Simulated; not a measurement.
# NaWO3, r2SCAN0: a self-consistent calculation at fixed positions

Program: an electronic-structure code (development build), plane waves with its own PAW datasets. The cell matches entry 4124869 of the Crystallography Open Database, at 0.996 times its volume per atom.

## Input

Lengths are in Å, energies in eV and positions fractional. Keys for the starting density, mixing and convergence are left out.

```yaml
crystal:
  lattice:
    - [3.85538198, 0.0, 0.0]
    - [0.0, 3.85538198, 0.0]
    - [0.0, 0.0, 3.85538198]
  atoms:
    - { symbol: Na, position: [0.0, 0.0, 0.0], spin: 0.0 }
    - { symbol: W, position: [0.5, 0.5, 0.5], spin: 1.0 }
    - { symbol: O, position: [0.5, 0.5, 0.0], spin: 0.0 }
    - { symbol: O, position: [0.0, 0.5, 0.5], spin: 0.0 }
    - { symbol: O, position: [0.5, 0.0, 0.5], spin: 0.0 }
kpoints:
  mp_grid: { grid: [3, 3, 3], shift: [0, 0, 0] }
magnetization:
  spin_polarized: true
scf:
  occupations: { method: fermi_dirac }
hamiltonian:
  pseudopotentials: { kind: paw }
  xc: r2scan0
basis:
  ecutwfc: 500
```

## Result

The hybrid ran on the mesh above. Its free energy and density were then corrected to a 5×5×5 mesh, by adding the change that an r2SCAN run showed between the two meshes.

- Free energy: -13589.1142 eV per cell, -2717.8228 eV per atom (its zero depends on the PAW datasets)
- Valence electrons: 41
- Spin: collinear
- Total spin moment of the cell: about 0.1 μB

Electrons near each atom are the smooth valence density's integral over a sphere (radii in Å: Na 1.40, W 1.40, O 0.95). The spheres may overlap, only waves up to 11 Å⁻¹ are summed, and the values aren't ionic charges. The spin moments are the program's own, from other spheres that don't overlap.

| Atom | Electrons | Spin moment, μB |
|---|---|---|
| Na 1 | 8.24 | 0.00 |
| W 2 | 13.42 | 0.14 |
| O 3 | 5.88 | 0.01 |
| O 4 | 5.88 | -0.01 |
| O 5 | 5.89 | 0.06 |

Long-wave Fourier components of the smooth valence density, as its integral over the cell times exp(-iG·r), in electrons:

| h k l | d, Å | Re | Im |
|---|---|---|---|
| 0 0 1 | 3.855 | -6.78 | 0.00 |
| 0 1 0 | 3.855 | -6.76 | 0.00 |
| 1 0 0 | 3.855 | -6.84 | 0.00 |
| 0 1 1 | 2.726 | 8.46 | 0.00 |
| 0 1 -1 | 2.726 | 8.46 | 0.00 |
| 1 0 1 | 2.726 | 8.51 | 0.00 |
| 1 0 -1 | 2.726 | 8.49 | 0.00 |
| 1 1 0 | 2.726 | 8.48 | 0.00 |
| 1 -1 0 | 2.726 | 8.48 | 0.00 |
| 1 1 1 | 2.226 | 11.5 | 0.00 |
| 1 1 -1 | 2.226 | 11.5 | 0.00 |
| 1 -1 1 | 2.226 | 11.5 | 0.00 |
| 1 -1 -1 | 2.226 | 11.5 | 0.00 |
| 0 0 2 | 1.928 | 17.5 | 0.00 |

A later search on this cell and these settings reached a state 1.2 meV per atom lower, so the state above isn't the ground state.
